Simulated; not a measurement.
# BaZn4As3, HSE06: a self-consistent calculation at fixed positions

Program: an electronic-structure code (development build), plane waves with its own PAW datasets. The cell is a known structure type with other elements put in, at an estimated volume. It was generated, and needn't be a real material.

## Input

Lengths are in Å, energies in eV and positions fractional. Keys for the starting density, mixing and convergence are left out.

```yaml
crystal:
  lattice:
    - [4.099549, 0.0, 0.0]
    - [0.0, 4.099549, 0.0]
    - [0.0, 0.0, 10.370272]
  atoms:
    - { symbol: Ba, position: [0.0, 0.0, 0.5] }
    - { symbol: Zn, position: [0.0, 0.5, 0.15487] }
    - { symbol: Zn, position: [0.5, 0.0, 0.15487] }
    - { symbol: Zn, position: [0.0, 0.5, 0.84513] }
    - { symbol: Zn, position: [0.5, 0.0, 0.84513] }
    - { symbol: As, position: [0.5, 0.5, 0.28373] }
    - { symbol: As, position: [0.5, 0.5, 0.71627] }
    - { symbol: As, position: [0.0, 0.0, 0.0] }
kpoints:
  mp_grid: { grid: [3, 3, 1], shift: [0, 0, 0] }
magnetization:
  spin_polarized: false
scf:
  occupations: { method: fermi_dirac }
hamiltonian:
  pseudopotentials: { kind: paw }
  xc: hse06
basis:
  ecutwfc: 420
```

## Result

The hybrid ran on the mesh above. Its free energy and density were then corrected to a 5×5×2 mesh, by adding the change that a PBE run showed between the two meshes.

- Free energy: -33805.0289 eV per cell, -4225.6286 eV per atom (its zero depends on the PAW datasets)
- Valence electrons: 103
- k-points at the start of the run: 3
- Spin: not polarised

Electrons near each atom are the smooth valence density's integral over a sphere (radii in Å: Ba 1.40, Zn 1.40, As 1.40). The spheres may overlap, only waves up to 11 Å⁻¹ are summed, and the values aren't ionic charges.

| Atom | Electrons |
|---|---|
| Ba 1 | 7.32 |
| Zn 2 | 11.37 |
| Zn 3 | 11.37 |
| Zn 4 | 11.37 |
| Zn 5 | 11.37 |
| As 6 | 14.24 |
| As 7 | 14.24 |
| As 8 | 14.38 |

Long-wave Fourier components of the smooth valence density, as its integral over the cell times exp(-iG·r), in electrons:

| h k l | d, Å | Re | Im |
|---|---|---|---|
| 0 0 1 | 10.370 | 25.4 | 0.00 |
| 0 0 2 | 5.185 | -19.4 | 0.00 |
| 0 1 0 | 4.099 | -6.80 | 0.00 |
| 1 0 0 | 4.099 | -6.80 | 0.00 |
| 0 1 1 | 3.812 | 11.6 | 0.00 |
| 0 1 -1 | 3.812 | 11.6 | 0.00 |
| 1 0 1 | 3.812 | 11.6 | 0.00 |
| 1 0 -1 | 3.812 | 11.6 | 0.00 |
| 0 0 3 | 3.457 | -15.5 | 0.00 |
| 0 1 2 | 3.216 | 33.6 | 0.00 |
| 0 1 -2 | 3.216 | 33.6 | 0.00 |
| 1 0 2 | 3.216 | 33.6 | 0.00 |
| 1 0 -2 | 3.216 | 33.6 | 0.00 |
| 1 1 0 | 2.899 | -0.40 | 0.00 |

This state isn't known to be the ground state.
